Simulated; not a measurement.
# K2H8Al2, BLYP: a self-consistent calculation at fixed positions

Program: an electronic-structure code (development build), plane waves with its own PAW datasets. The cell matches entry 1533793 of the Crystallography Open Database, at 0.996 times its volume per atom.

## Input

Lengths are in Å, energies in eV and positions fractional. Keys for the starting density, mixing and convergence are left out.

```yaml
crystal:
  lattice:
    - [0.0, 5.434535, 0.0]
    - [5.434535, 0.0, 0.0]
    - [2.717267, 2.717267, -6.321816]
  atoms:
    - { symbol: K, position: [0.375, 0.125, 0.75] }
    - { symbol: K, position: [0.625, 0.875, 0.25] }
    - { symbol: H, position: [0.8952, 0.7999, 0.9182] }
    - { symbol: H, position: [0.2999, 0.1866, 0.4182] }
    - { symbol: H, position: [0.6866, 0.2819, 0.9182] }
    - { symbol: H, position: [0.7819, 0.3952, 0.4182] }
    - { symbol: H, position: [0.1048, 0.2001, 0.0818] }
    - { symbol: H, position: [0.7001, 0.8134, 0.5818] }
    - { symbol: H, position: [0.3134, 0.7181, 0.0818] }
    - { symbol: H, position: [0.2181, 0.6048, 0.5818] }
    - { symbol: Al, position: [0.875, 0.625, 0.75] }
    - { symbol: Al, position: [0.125, 0.375, 0.25] }
kpoints:
  mp_grid: { grid: [4, 4, 3], shift: [0.0, 0.0, 0.0] }
magnetization:
  spin_polarized: false
scf:
  occupations: { method: fermi_dirac, width: 0.0318 }
  lower_state_search: "off"
hamiltonian:
  pseudopotentials: { kind: paw }
  xc: blyp
basis:
  ecutwfc: 420
```

## Result

- Free energy: -4297.2970 eV per cell, -358.1081 eV per atom (its zero depends on the PAW datasets)
- Energy extrapolated to zero smearing: -4297.2970 eV per cell
- Valence electrons: 32
- k-points at the start of the run: 26
- Spin: not polarised

Electrons near each atom are the smooth valence density's integral over a sphere (radii in Å: K 1.40, H 0.66, Al 1.40). The spheres may overlap, only waves up to 11 Å⁻¹ are summed, and the values aren't ionic charges.

| Atom | Electrons |
|---|---|
| K 1 | 7.84 |
| K 2 | 7.84 |
| H 3 | 0.65 |
| H 4 | 0.65 |
| H 5 | 0.65 |
| H 6 | 0.65 |
| H 7 | 0.65 |
| H 8 | 0.65 |
| H 9 | 0.65 |
| H 10 | 0.65 |
| Al 11 | 1.90 |
| Al 12 | 1.90 |

Long-wave Fourier components of the smooth valence density, as its integral over the cell times exp(-iG·r), in electrons:

| h k l | d, Å | Re | Im |
|---|---|---|---|
| 0 1 0 | 4.993 | 7.07 | 0.00 |
| 0 1 1 | 4.993 | 7.07 | 0.00 |
| 1 0 0 | 4.993 | -7.07 | 0.00 |
| 1 0 1 | 4.993 | 7.07 | 0.00 |
| 0 1 2 | 3.330 | -4.89 | 0.00 |
| 1 0 2 | 3.330 | 4.89 | 0.00 |
| 0 1 -1 | 3.330 | -4.89 | 0.00 |
| 1 0 -1 | 3.330 | -4.89 | 0.00 |
| 1 1 2 | 3.284 | 12.0 | 0.00 |
| 1 1 0 | 3.284 | -12.0 | 0.00 |
| 1 -1 1 | 3.284 | 12.0 | 0.00 |
| 1 -1 -1 | 3.284 | -12.0 | 0.00 |
| 0 0 2 | 3.161 | -8.50 | 0.00 |
| 0 2 1 | 2.717 | 7.63 | 0.00 |

This state isn't known to be the ground state.
